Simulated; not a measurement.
# Ir3S2Pb2, PBE +U: a self-consistent calculation at fixed positions

Program: an electronic-structure code (development build), plane waves with its own PAW datasets. The cell is a known structure type with other elements put in, then strained and with its atoms displaced. It was generated, and needn't be a real material.

## Input

Lengths are in Å, energies in eV and positions fractional. Keys for the starting density, mixing and convergence are left out.

```yaml
crystal:
  lattice:
    - [2.973311, 4.685751, -0.006247]
    - [-2.771032, 4.568965, -0.050159]
    - [-0.030196, -3.112516, 4.658528]
  atoms:
    - { symbol: Ir, position: [0.985931, 0.00016, 0.499649] }
    - { symbol: Ir, position: [0.492809, 0.992381, 0.491181] }
    - { symbol: Ir, position: [0.005316, 0.488352, 0.504626] }
    - { symbol: S, position: [0.273301, 0.280877, 0.833258] }
    - { symbol: S, position: [0.707264, 0.732277, 0.156487] }
    - { symbol: Pb, position: [0.483949, 0.51115, 0.491125] }
    - { symbol: Pb, position: [0.012821, 0.976737, 0.993373] }
kpoints:
  mp_grid: { grid: [4, 4, 4], shift: [0.5, 0.5, 0.0] }
magnetization:
  spin_polarized: true
scf:
  occupations: { method: fermi_dirac }
hamiltonian:
  pseudopotentials: { kind: paw }
  xc: pbe
  hubbard:
    projectors: all-electron-ortho-atomic
    sites:
      - { species: Ir, l: d, u_eff: 2.42 }
      - { species: S, l: p, u_eff: 0.0 }
    v: [{ species: [Ir, S], l: [d, p], v: 0.54, r_cut: 2.587 }]
basis:
  ecutwfc: 420
```

## Result

- Free energy: -61417.1481 eV per cell, -8773.8783 eV per atom (its zero depends on the PAW datasets)
- Energy extrapolated to zero smearing: -61417.1106 eV per cell
- Valence electrons: 91
- k-points at the start of the run: 32
- Spin: collinear, with every site's spin moment under 0.01 μB

Electrons near each atom are the smooth valence density's integral over a sphere (radii in Å: Ir 1.40, S 1.32, Pb 1.40). The spheres may overlap, only waves up to 11 Å⁻¹ are summed, and the values aren't ionic charges.

| Atom | Electrons |
|---|---|
| Ir 1 | 16.63 |
| Ir 2 | 16.47 |
| Ir 3 | 16.48 |
| S 4 | 5.94 |
| S 5 | 5.87 |
| Pb 6 | 12.20 |
| Pb 7 | 12.14 |

Long-wave Fourier components of the smooth valence density, as its integral over the cell times exp(-iG·r), in electrons:

| h k l | d, Å | Re | Im |
|---|---|---|---|
| 1 0 0 | 4.693 | 11.8 | -1.85 |
| 0 0 1 | 4.639 | -35.9 | -0.39 |
| 0 1 0 | 4.499 | 12.0 | 1.90 |
| 1 1 -1 | 4.405 | 11.6 | 0.79 |
| 1 0 -1 | 4.032 | -0.49 | -2.09 |
| 0 1 -1 | 3.981 | -0.44 | 1.71 |
| 1 1 0 | 3.829 | -0.28 | 0.20 |
| 1 -1 0 | 2.870 | 9.01 | 2.01 |
| 1 0 1 | 2.860 | 7.92 | 1.89 |
| 1 1 -2 | 2.797 | 7.80 | -0.82 |
| 0 1 1 | 2.788 | 7.81 | 0.55 |
| 2 1 -1 | 2.765 | 8.91 | -1.72 |
| 1 2 -1 | 2.669 | 8.24 | -0.97 |
| 1 -1 1 | 2.458 | 10.0 | -3.57 |

This state isn't known to be the ground state.
